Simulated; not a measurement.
# Sr2F8Cu2, a composed functional: a self-consistent calculation at fixed positions

Program: an electronic-structure code (development build), plane waves with its own PAW datasets. The cell is strained, with displaced atoms. It was generated, and needn't be a real material.

## Input

Lengths are in Å, energies in eV and positions fractional. Keys for the starting density, mixing and convergence are left out.

```yaml
crystal:
  lattice:
    - [0.031297, 5.593489, 0.123033]
    - [5.55822, 0.031297, -0.022154]
    - [2.815707, 2.696054, -5.14834]
  atoms:
    - { symbol: Sr, position: [0.284053, 0.248561, 0.483247] }
    - { symbol: Sr, position: [0.764106, 0.711388, 0.530887] }
    - { symbol: F, position: [0.774289, 0.292034, 0.791627] }
    - { symbol: F, position: [0.3037, 0.474167, 0.752128] }
    - { symbol: F, position: [0.510847, 0.936688, 0.764009] }
    - { symbol: F, position: [0.027829, 0.753125, 0.743202] }
    - { symbol: F, position: [0.685944, 0.590432, 0.254575] }
    - { symbol: F, position: [0.190243, 0.700667, 0.265871] }
    - { symbol: F, position: [0.009402, 0.199702, 0.266286] }
    - { symbol: F, position: [0.540531, 0.005789, 0.284142] }
    - { symbol: Cu, position: [0.500369, 0.955047, 0.03772] }
    - { symbol: Cu, position: [0.968031, 0.523907, 0.02351] }
kpoints:
  mp_grid: { grid: [4, 4, 4], shift: [0.0, 0.0, 0.5] }
magnetization:
  spin_polarized: false
scf:
  occupations: { method: fermi_dirac }
  lower_state_search: "off"
hamiltonian:
  pseudopotentials: { kind: paw }
  xc: { exchange: { b88: 0.69, slater: 0.31 }, correlation: pbe }
basis:
  ecutwfc: 420
```

## Result

- Free energy: -26640.4315 eV per cell, -2220.0360 eV per atom (its zero depends on the PAW datasets)
- Energy extrapolated to zero smearing: -26640.3044 eV per cell
- Valence electrons: 114
- k-points at the start of the run: 32
- Spin: not polarised

Electrons near each atom are the smooth valence density's integral over a sphere (radii in Å: Sr 1.40, F 0.96, Cu 1.40). The spheres may overlap, only waves up to 11 Å⁻¹ are summed, and the values aren't ionic charges.

| Atom | Electrons |
|---|---|
| Sr 1 | 8.05 |
| Sr 2 | 8.24 |
| F 3 | 6.71 |
| F 4 | 6.68 |
| F 5 | 6.74 |
| F 6 | 6.92 |
| F 7 | 6.74 |
| F 8 | 6.74 |
| F 9 | 6.71 |
| F 10 | 6.74 |
| Cu 11 | 19.50 |
| Cu 12 | 20.11 |

Long-wave Fourier components of the smooth valence density, as the integral over the cell of the density times exp(-iG·r), in electrons:

| h k l | d, Å | Re | Im |
|---|---|---|---|
| 0 0 1 | 5.195 | 18.0 | -5.80 |
| 1 0 0 | 5.016 | -2.44 | 4.35 |
| 0 1 1 | 4.918 | 0.43 | 0.89 |
| 0 1 0 | 4.884 | -3.05 | 11.9 |
| 1 0 1 | 4.833 | 0.95 | 5.34 |
| 1 1 1 | 3.964 | -32.1 | 1.41 |
| 1 -1 0 | 3.918 | -32.9 | 0.34 |
| 1 1 0 | 3.191 | -37.5 | -3.41 |
| 1 -1 -1 | 3.186 | -39.4 | -0.09 |
| 1 1 2 | 3.113 | -37.5 | 6.52 |
| 1 -1 1 | 3.074 | -34.7 | 2.71 |
| 1 0 -1 | 3.004 | -0.08 | 4.09 |
| 0 1 2 | 2.950 | 6.69 | 0.76 |
| 0 1 -1 | 2.928 | -1.72 | 8.47 |

This state isn't known to be the ground state.
